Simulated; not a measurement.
# Bi2YICd4, r2SCAN with spin-orbit coupling: a self-consistent calculation at fixed positions

Program: an electronic-structure code (development build), plane waves with its own PAW datasets. The cell is a known structure type with other elements put in, at an estimated volume. It was generated, and needn't be a real material.

## Input

Lengths are in Å, energies in eV and positions fractional. Keys for the starting density, mixing and convergence are left out.

```yaml
crystal:
  lattice:
    - [4.364425, 0.0, 0.0]
    - [0.0, 4.364425, 0.0]
    - [0.0, 0.0, 10.593619]
  atoms:
    - { symbol: Bi, position: [0.5, 0.5, 0.7374] }
    - { symbol: Bi, position: [0.5, 0.5, 0.2626] }
    - { symbol: "Y", position: [0.0, 0.0, 0.0] }
    - { symbol: I, position: [0.0, 0.0, 0.5] }
    - { symbol: Cd, position: [0.5, 0.0, 0.852] }
    - { symbol: Cd, position: [0.0, 0.5, 0.852] }
    - { symbol: Cd, position: [0.5, 0.0, 0.148] }
    - { symbol: Cd, position: [0.0, 0.5, 0.148] }
kpoints:
  mp_grid: { grid: [4, 4, 2], shift: [0.0, 0.0, 0.0] }
magnetization:
  noncollinear: true
  spin_orbit: true
scf:
  occupations: { method: fermi_dirac }
hamiltonian:
  pseudopotentials: { kind: paw_fr }
  xc: r2scan
basis:
  ecutwfc: 500
```

## Result

- Free energy: -69157.3207 eV per cell, -8644.6651 eV per atom (its zero depends on the PAW datasets)
- Energy extrapolated to zero smearing: -69157.2818 eV per cell
- Valence electrons: 138
- k-points at the start of the run: 12
- Spin: spinor wavefunctions, with every site's spin moment under 0.01 μB

Electrons near each atom are the smooth valence density's integral over a sphere (radii in Å: Bi 1.40, Y 1.40, I 1.40, Cd 1.40). The spheres may overlap, only waves up to 11 Å⁻¹ are summed, and the values aren't ionic charges.

| Atom | Electrons |
|---|---|
| Bi 1 | 13.30 |
| Bi 2 | 13.30 |
| Y 3 | 9.43 |
| I 4 | 15.07 |
| Cd 5 | 19.30 |
| Cd 6 | 19.30 |
| Cd 7 | 19.30 |
| Cd 8 | 19.30 |

Long-wave Fourier components of the smooth valence density, as its integral over the cell times exp(-iG·r), in electrons:

| h k l | d, Å | Re | Im |
|---|---|---|---|
| 0 0 1 | 10.594 | 37.7 | 0.00 |
| 0 0 2 | 5.297 | -20.4 | 0.00 |
| 0 1 0 | 4.364 | -0.96 | 0.00 |
| 1 0 0 | 4.364 | -0.96 | 0.00 |
| 0 1 1 | 4.035 | -3.99 | 0.00 |
| 0 1 -1 | 4.035 | -3.99 | 0.00 |
| 1 0 1 | 4.035 | -3.99 | 0.00 |
| 1 0 -1 | 4.035 | -3.99 | 0.00 |
| 0 0 3 | 3.531 | -56.6 | 0.00 |
| 0 1 2 | 3.368 | 34.6 | 0.00 |
| 0 1 -2 | 3.368 | 34.6 | 0.00 |
| 1 0 2 | 3.368 | 34.6 | 0.00 |
| 1 0 -2 | 3.368 | 34.6 | 0.00 |
| 1 1 0 | 3.086 | -22.7 | 0.00 |

This state isn't known to be the ground state.
